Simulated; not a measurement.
# SO2C3NH3, r2SCAN: a self-consistent calculation at fixed positions

Program: an electronic-structure code (development build), plane waves with its own PAW datasets. The system is an isolated atom, molecule or cluster in a periodic box.

## Input

Lengths are in Å, energies in eV and positions fractional. Keys for the starting density, mixing and convergence are left out.

```yaml
crystal:
  lattice:
    - [17.980181, 0.0, 0.0]
    - [0.0, 16.908631, 0.0]
    - [0.0, 0.0, 13.819369]
  atoms:
    - { symbol: S, position: [0.626011814, 0.608522633, 0.4216645] }
    - { symbol: O, position: [0.586723545, 0.567867078, 0.522684397] }
    - { symbol: C, position: [0.529960206, 0.516536702, 0.49283213] }
    - { symbol: "N", position: [0.493329497, 0.480813972, 0.5783355] }
    - { symbol: C, position: [0.437488198, 0.43453081, 0.568039857] }
    - { symbol: C, position: [0.378210094, 0.389350914, 0.557292809] }
    - { symbol: O, position: [0.324086692, 0.344625026, 0.543935478] }
    - { symbol: H, position: [0.675913308, 0.655374974, 0.470144255] }
    - { symbol: H, position: [0.550864067, 0.46999592, 0.448417423] }
    - { symbol: H, position: [0.487055012, 0.548600951, 0.453308762] }
kpoints:
  mp_grid: { grid: [1, 1, 1], shift: [0.0, 0.0, 0.0] }
magnetization:
  spin_polarized: false
scf:
  occupations: { method: gaussian, width: 0.0171 }
  lower_state_search: "off"
hamiltonian:
  pseudopotentials: { kind: paw }
  xc: r2scan
basis:
  ecutwfc: 500
```

## Result

- Free energy: -3223.4913 eV per cell, -322.3491 eV per atom (its zero depends on the PAW datasets)
- Energy extrapolated to zero smearing: -3223.4913 eV per cell
- Valence electrons: 38
- k-points at the start of the run: 1
- Spin: not polarised

Electrons near each atom are the smooth valence density's integral over a sphere (radii in Å: S 1.32, O 0.95, C 1.06, N 1.02, H 0.66). The spheres may overlap, only waves up to 11 Å⁻¹ are summed, and the values aren't ionic charges.

| Atom | Electrons |
|---|---|
| S 1 | 5.72 |
| O 2 | 5.89 |
| C 3 | 4.89 |
| N 4 | 5.30 |
| C 5 | 4.75 |
| C 6 | 4.85 |
| O 7 | 5.82 |
| H 8 | 0.74 |
| H 9 | 0.92 |
| H 10 | 0.89 |

Long-wave Fourier components of the smooth valence density, as its integral over the cell times exp(-iG·r), in electrons:

| h k l | d, Å | Re | Im |
|---|---|---|---|
| 1 0 0 | 17.980 | -29.5 | -0.72 |
| 0 1 0 | 16.909 | -31.1 | -2.20 |
| 0 0 1 | 13.819 | -34.7 | 4.19 |
| 1 1 0 | 12.318 | 14.0 | -0.39 |
| 1 -1 0 | 12.318 | 36.4 | -1.29 |
| 1 0 1 | 10.957 | 31.6 | -2.78 |
| 1 0 -1 | 10.957 | 22.1 | 4.34 |
| 0 1 1 | 10.700 | 33.0 | -1.48 |
| 0 1 -1 | 10.700 | 23.8 | 5.72 |
| 1 1 1 | 9.195 | -19.0 | 2.66 |
| 1 1 -1 | 9.195 | -6.34 | -2.00 |
| 1 -1 1 | 9.195 | -33.6 | 5.34 |
| 1 -1 -1 | 9.195 | -33.0 | -3.05 |
| 2 0 0 | 8.990 | 11.2 | -1.77 |

This state isn't known to be the ground state.
